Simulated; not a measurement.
# Al4Cu8Mn4, r2SCAN: a self-consistent calculation at fixed positions

Program: an electronic-structure code (development build), plane waves with its own PAW datasets. The cell is a slab in vacuum. It was generated, and needn't be a real material.

## Input

Lengths are in Å, energies in eV and positions fractional. Keys for the starting density, mixing and convergence are left out.

```yaml
crystal:
  lattice:
    - [4.065857, 0.0, 0.0]
    - [-1.98041, -3.546407, 0.0]
    - [0.0, 0.0, 29.46565425]
  atoms:
    - { symbol: Al, position: [0.160272, 0.886237, 0.32111326] }
    - { symbol: Al, position: [0.423102, 0.460902, 0.42715999] }
    - { symbol: Al, position: [0.757071, 0.141397, 0.5441251] }
    - { symbol: Al, position: [0.134767, 0.829506, 0.6536416] }
    - { symbol: Cu, position: [0.407955, 0.508358, 0.34826559] }
    - { symbol: Cu, position: [0.777037, 0.136793, 0.46017081] }
    - { symbol: Cu, position: [0.043113, 0.803295, 0.57705645] }
    - { symbol: Cu, position: [0.420165, 0.437989, 0.68453122] }
    - { symbol: Cu, position: [0.809635, 0.254819, 0.28847145] }
    - { symbol: Cu, position: [0.125523, 0.890747, 0.39996281] }
    - { symbol: Cu, position: [0.477425, 0.524803, 0.50807489] }
    - { symbol: Cu, position: [0.728902, 0.166613, 0.62507304] }
    - { symbol: Mn, position: [0.77537, 0.163149, 0.36852323] }
    - { symbol: Mn, position: [0.055074, 0.778538, 0.48492735] }
    - { symbol: Mn, position: [0.468583, 0.455784, 0.59628338] }
    - { symbol: Mn, position: [0.721477, 0.033484, 0.71152855] }
kpoints:
  mp_grid: { grid: [5, 5, 1], shift: [0.0, 0.5, 0.0] }
magnetization:
  spin_polarized: false
scf:
  occupations: { method: fermi_dirac }
  lower_state_search: "off"
hamiltonian:
  pseudopotentials: { kind: paw }
  xc: r2scan
efield:
  axis: 3
  dipole_correction: true
basis:
  ecutwfc: 500
```

## Result

- Free energy: -70816.1313 eV per cell, -4426.0082 eV per atom (its zero depends on the PAW datasets)
- Energy extrapolated to zero smearing: -70815.7528 eV per cell
- Valence electrons: 224
- k-points at the start of the run: 13
- Spin: not polarised

Electrons near each atom are the smooth valence density's integral over a sphere (radii in Å: Al 1.40, Cu 1.40, Mn 1.40). The spheres may overlap, only waves up to 11 Å⁻¹ are summed, and the values aren't ionic charges.

| Atom | Electrons |
|---|---|
| Al 1 | 2.45 |
| Al 2 | 2.59 |
| Al 3 | 2.46 |
| Al 4 | 2.50 |
| Cu 5 | 19.05 |
| Cu 6 | 18.98 |
| Cu 7 | 19.19 |
| Cu 8 | 18.86 |
| Cu 9 | 18.42 |
| Cu 10 | 19.08 |
| Cu 11 | 19.07 |
| Cu 12 | 19.21 |
| Mn 13 | 14.83 |
| Mn 14 | 14.83 |
| Mn 15 | 15.07 |
| Mn 16 | 14.23 |

Long-wave Fourier components of the smooth valence density, as its integral over the cell times exp(-iG·r), in electrons:

| h k l | d, Å | Re | Im |
|---|---|---|---|
| 0 0 1 | 29.466 | -155 | 0.74 |
| 0 0 2 | 14.733 | 22.8 | 0.55 |
| 0 0 3 | 9.822 | 45.6 | -2.52 |
| 0 0 4 | 7.366 | -22.2 | 1.86 |
| 0 0 5 | 5.893 | -17.0 | 1.17 |
| 0 0 6 | 4.911 | 15.3 | 0.23 |
| 0 0 7 | 4.209 | 0.23 | -13.3 |
| 0 0 8 | 3.683 | 13.5 | 34.3 |
| 1 0 0 | 3.550 | -10.3 | 27.1 |
| 0 1 0 | 3.546 | -1.84 | -22.5 |
| 1 0 1 | 3.524 | 1.99 | -31.0 |
| 1 0 -1 | 3.524 | 1.43 | 9.06 |
| 0 1 1 | 3.521 | -5.01 | -0.40 |
| 0 1 -1 | 3.521 | 6.20 | 4.29 |

This state isn't known to be the ground state.
